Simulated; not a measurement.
# F6PdZn, PBE: a self-consistent calculation at fixed positions

Program: an electronic-structure code (development build), plane waves with its own PAW datasets. The cell is strained, with displaced atoms. It was generated, and needn't be a real material.

## Input

Lengths are in Å, energies in eV and positions fractional. Keys for the starting density, mixing and convergence are left out.

```yaml
crystal:
  lattice:
    - [2.4214, 4.287997, -0.016973]
    - [-2.47909, 4.321304, 0.037267]
    - [-0.030773, -2.858965, 4.5015]
  atoms:
    - { symbol: F, position: [0.237706, 0.63346, 0.778019] }
    - { symbol: F, position: [0.909092, 0.251105, 0.782992] }
    - { symbol: F, position: [0.635751, 0.89856, 0.774442] }
    - { symbol: F, position: [0.745447, 0.373673, 0.209657] }
    - { symbol: F, position: [0.116675, 0.763586, 0.237061] }
    - { symbol: F, position: [0.376387, 0.087762, 0.213842] }
    - { symbol: Pd, position: [0.008771, 0.000692, 0.998606] }
    - { symbol: Zn, position: [0.497453, 0.498719, 0.49377] }
kpoints:
  mp_grid: { grid: [5, 5, 4], shift: [0.0, 0.5, 0.0] }
magnetization:
  spin_polarized: false
scf:
  occupations: { method: fermi_dirac }
  lower_state_search: "off"
hamiltonian:
  pseudopotentials: { kind: paw }
  xc: pbe
basis:
  ecutwfc: 420
```

## Result

- Free energy: -15137.4569 eV per cell, -1892.1821 eV per atom (its zero depends on the PAW datasets)
- Energy extrapolated to zero smearing: -15137.4569 eV per cell
- Valence electrons: 72
- k-points at the start of the run: 51
- Spin: not polarised

Electrons near each atom are the smooth valence density's integral over a sphere (radii in Å: F 0.96, Pd 1.40, Zn 1.40). The spheres may overlap, only waves up to 11 Å⁻¹ are summed, and the values aren't ionic charges.

| Atom | Electrons |
|---|---|
| F 1 | 6.79 |
| F 2 | 6.78 |
| F 3 | 6.76 |
| F 4 | 6.76 |
| F 5 | 6.78 |
| F 6 | 6.80 |
| Pd 7 | 19.30 |
| Zn 8 | 11.35 |

Long-wave Fourier components of the smooth valence density, as its integral over the cell times exp(-iG·r), in electrons:

| h k l | d, Å | Re | Im |
|---|---|---|---|
| 0 0 1 | 4.507 | 11.3 | -0.18 |
| 0 1 0 | 4.109 | 6.38 | 0.48 |
| 1 1 -1 | 4.096 | 6.55 | -0.32 |
| 1 0 0 | 4.021 | 5.64 | -1.32 |
| 1 1 0 | 3.638 | 26.1 | -1.30 |
| 1 0 -1 | 3.616 | 25.6 | -1.84 |
| 0 1 -1 | 3.583 | 25.0 | -1.02 |
| 0 1 1 | 2.682 | 15.5 | -1.15 |
| 1 1 -2 | 2.653 | 15.9 | -1.73 |
| 1 0 1 | 2.620 | 14.3 | 1.57 |
| 1 2 -1 | 2.491 | 2.92 | 0.07 |
| 2 1 -1 | 2.462 | 3.99 | -0.77 |
| 1 -1 0 | 2.450 | 2.82 | -0.66 |
| 1 0 -2 | 2.297 | 0.45 | -1.24 |

This state isn't known to be the ground state.
